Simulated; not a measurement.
# Se2Lu, r2SCAN: a self-consistent calculation at fixed positions

Program: an electronic-structure code (development build), plane waves with its own PAW datasets. The cell is a crystal's, with a point defect. It was generated, and needn't be a real material.

## Input

Lengths are in Å, energies in eV and positions fractional. Keys for the starting density, mixing and convergence are left out.

```yaml
crystal:
  lattice:
    - [-2.915582, 5.636198, 2.870155]
    - [2.716935, 0.011054, 2.649399]
    - [2.841905, 2.838219, -0.113916]
  atoms:
    - { symbol: Se, position: [0.276016, 0.771586, 0.495902] }
    - { symbol: Se, position: [0.781051, 0.259719, 0.496443] }
    - { symbol: Lu, position: [0.021124, 0.000743, 0.002643] }
kpoints:
  mp_grid: { grid: [3, 6, 5], shift: [0.0, 0.5, 0.5] }
magnetization:
  spin_polarized: false
scf:
  occupations: { method: fermi_dirac }
  lower_state_search: "off"
hamiltonian:
  pseudopotentials: { kind: paw }
  xc: r2scan
basis:
  ecutwfc: 500
```

## Result

- Free energy: -25704.2009 eV per cell, -8568.0670 eV per atom (its zero depends on the PAW datasets)
- Energy extrapolated to zero smearing: -25704.1586 eV per cell
- Valence electrons: 57
- k-points at the start of the run: 45
- Spin: not polarised

Electrons near each atom are the smooth valence density's integral over a sphere (radii in Å: Se 1.40, Lu 1.40). The spheres may overlap, only waves up to 11 Å⁻¹ are summed, and the values aren't ionic charges.

| Atom | Electrons |
|---|---|
| Se 1 | 14.95 |
| Se 2 | 15.01 |
| Lu 3 | 22.84 |

Long-wave Fourier components of the smooth valence density, as its integral over the cell times exp(-iG·r), in electrons:

| h k l | d, Å | Re | Im |
|---|---|---|---|
| 1 0 0 | 6.626 | 22.9 | -3.07 |
| 1 0 1 | 3.434 | 17.7 | -2.69 |
| 0 0 1 | 3.336 | -5.08 | -0.86 |
| 0 1 1 | 3.331 | 17.3 | -0.30 |
| 2 0 0 | 3.313 | -4.15 | 3.36 |
| 0 1 0 | 3.266 | 18.7 | -0.17 |
| 1 1 1 | 3.158 | -4.36 | 2.95 |
| 1 -1 0 | 3.142 | -4.87 | -0.44 |
| 2 0 1 | 2.825 | 35.7 | -11.5 |
| 1 -1 -1 | 2.822 | 37.2 | -4.03 |
| 1 1 0 | 2.755 | 35.9 | -7.87 |
| 1 0 -1 | 2.668 | 15.4 | -1.77 |
| 2 -1 0 | 2.545 | 13.5 | -3.62 |
| 2 1 1 | 2.532 | 14.7 | -4.32 |

This state isn't known to be the ground state.
